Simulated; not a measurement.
# LaRh3Ga, PBEsol: a self-consistent calculation at fixed positions

Program: an electronic-structure code (development build), plane waves with its own PAW datasets. The cell is a known structure type with other elements put in, then strained and with its atoms displaced. It was generated, and needn't be a real material.

## Input

Lengths are in Å, energies in eV and positions fractional. Keys for the starting density, mixing and convergence are left out.

```yaml
crystal:
  lattice:
    - [4.32456, 0.036842, -0.015125]
    - [0.036842, 4.309378, -0.024697]
    - [-0.015125, -0.024697, 4.245149]
  atoms:
    - { symbol: La, position: [0.99223, 0.991165, 0.005511] }
    - { symbol: Rh, position: [0.991042, 0.510753, 0.500081] }
    - { symbol: Rh, position: [0.495381, 4.5e-05, 0.497529] }
    - { symbol: Rh, position: [0.496046, 0.508836, 0.006218] }
    - { symbol: Ga, position: [0.510312, 0.488089, 0.499177] }
kpoints:
  mp_grid: { grid: [4, 4, 4], shift: [0.0, 0.0, 0.5] }
magnetization:
  spin_polarized: false
scf:
  occupations: { method: gaussian, width: 0.1125 }
  lower_state_search: "off"
hamiltonian:
  pseudopotentials: { kind: paw }
  xc: pbesol
basis:
  ecutwfc: 420
```

## Result

- Free energy: -28919.9884 eV per cell, -5783.9977 eV per atom (its zero depends on the PAW datasets)
- Energy extrapolated to zero smearing: -28919.9726 eV per cell
- Valence electrons: 75
- k-points at the start of the run: 32
- Spin: not polarised

Electrons near each atom are the smooth valence density's integral over a sphere (radii in Å: La 1.40, Rh 1.40, Ga 1.40). The spheres may overlap, only waves up to 11 Å⁻¹ are summed, and the values aren't ionic charges.

| Atom | Electrons |
|---|---|
| La 1 | 8.41 |
| Rh 2 | 16.71 |
| Rh 3 | 16.72 |
| Rh 4 | 16.77 |
| Ga 5 | 14.68 |

Long-wave Fourier components of the smooth valence density, as its integral over the cell times exp(-iG·r), in electrons:

| h k l | d, Å | Re | Im |
|---|---|---|---|
| 1 0 0 | 4.324 | -17.7 | 1.06 |
| 0 1 0 | 4.309 | -17.6 | 1.22 |
| 0 0 1 | 4.245 | -17.6 | -1.01 |
| 1 1 0 | 3.078 | 2.40 | 0.00 |
| 0 1 -1 | 3.041 | 2.33 | 0.64 |
| 1 0 -1 | 3.040 | 2.39 | -1.48 |
| 1 -1 0 | 3.026 | 2.33 | -2.12 |
| 1 0 1 | 3.019 | 2.35 | -0.46 |
| 0 1 1 | 3.007 | 2.35 | 0.95 |
| 1 1 -1 | 2.508 | 21.6 | 0.45 |
| 1 1 1 | 2.477 | 21.2 | -0.27 |
| 1 -1 1 | 2.468 | 21.1 | 2.84 |
| 1 -1 -1 | 2.461 | 21.0 | 3.53 |
| 2 0 0 | 2.162 | 31.5 | 0.88 |

This state isn't known to be the ground state.
